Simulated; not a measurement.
# O6Bi4, r2SCAN: a self-consistent calculation at fixed positions

Program: an electronic-structure code (development build), plane waves with its own PAW datasets. The cell is disordered. It was generated, and needn't be a real material.

## Input

Lengths are in Å, energies in eV and positions fractional. Keys for the starting density, mixing and convergence are left out.

```yaml
crystal:
  lattice:
    - [4.30094, 0.121949, -0.007871]
    - [-0.720396, 6.602162, 0.39243]
    - [-0.810345, -0.551821, 6.23546]
  atoms:
    - { symbol: O, position: [0.563002, 0.815944, 0.123051] }
    - { symbol: O, position: [0.908556, 0.050291, 0.641435] }
    - { symbol: O, position: [0.375916, 0.271723, 0.219265] }
    - { symbol: O, position: [0.209473, 0.004466, 0.062507] }
    - { symbol: O, position: [0.998625, 0.360391, 0.021525] }
    - { symbol: O, position: [0.789534, 0.099758, 0.128351] }
    - { symbol: Bi, position: [0.867488, 0.693628, 0.821813] }
    - { symbol: Bi, position: [0.461185, 0.239963, 0.786291] }
    - { symbol: Bi, position: [0.314109, 0.83891, 0.476372] }
    - { symbol: Bi, position: [0.930254, 0.391632, 0.429695] }
kpoints:
  mp_grid: { grid: [4, 3, 3], shift: [0.0, 0.0, 0.0] }
magnetization:
  spin_polarized: false
scf:
  occupations: { method: fermi_dirac }
  lower_state_search: "off"
hamiltonian:
  pseudopotentials: { kind: paw }
  xc: r2scan
basis:
  ecutwfc: 500
```

## Result

- Free energy: -53035.2078 eV per cell, -5303.5208 eV per atom (its zero depends on the PAW datasets)
- Energy extrapolated to zero smearing: -53035.1139 eV per cell
- Valence electrons: 96
- k-points at the start of the run: 19
- Spin: not polarised

Electrons near each atom are the smooth valence density's integral over a sphere (radii in Å: O 0.95, Bi 1.40). The spheres may overlap, only waves up to 11 Å⁻¹ are summed, and the values aren't ionic charges.

| Atom | Electrons |
|---|---|
| O 1 | 5.32 |
| O 2 | 5.48 |
| O 3 | 5.33 |
| O 4 | 5.27 |
| O 5 | 5.39 |
| O 6 | 5.25 |
| Bi 7 | 12.63 |
| Bi 8 | 12.50 |
| Bi 9 | 12.59 |
| Bi 10 | 12.58 |

Long-wave Fourier components of the smooth valence density, as the integral over the cell of the density times exp(-iG·r), in electrons:

| h k l | d, Å | Re | Im |
|---|---|---|---|
| 0 1 0 | 6.629 | 6.77 | -7.93 |
| 0 0 1 | 6.254 | 0.80 | 4.18 |
| 0 1 -1 | 4.608 | 6.58 | -2.28 |
| 0 1 1 | 4.492 | -0.50 | -5.09 |
| 1 0 0 | 4.250 | 5.97 | 1.28 |
| 1 0 -1 | 3.757 | 3.19 | 3.92 |
| 1 -1 0 | 3.721 | -9.17 | -7.52 |
| 1 1 0 | 3.450 | -9.65 | -6.94 |
| 1 -1 -1 | 3.353 | -1.39 | -12.8 |
| 0 2 0 | 3.315 | -15.6 | 11.2 |
| 1 0 1 | 3.314 | -8.57 | 6.69 |
| 1 1 -1 | 3.191 | 3.67 | 11.3 |
| 0 0 2 | 3.127 | 2.92 | -0.82 |
| 1 -1 1 | 3.062 | 26.9 | 6.38 |

This state isn't known to be the ground state.
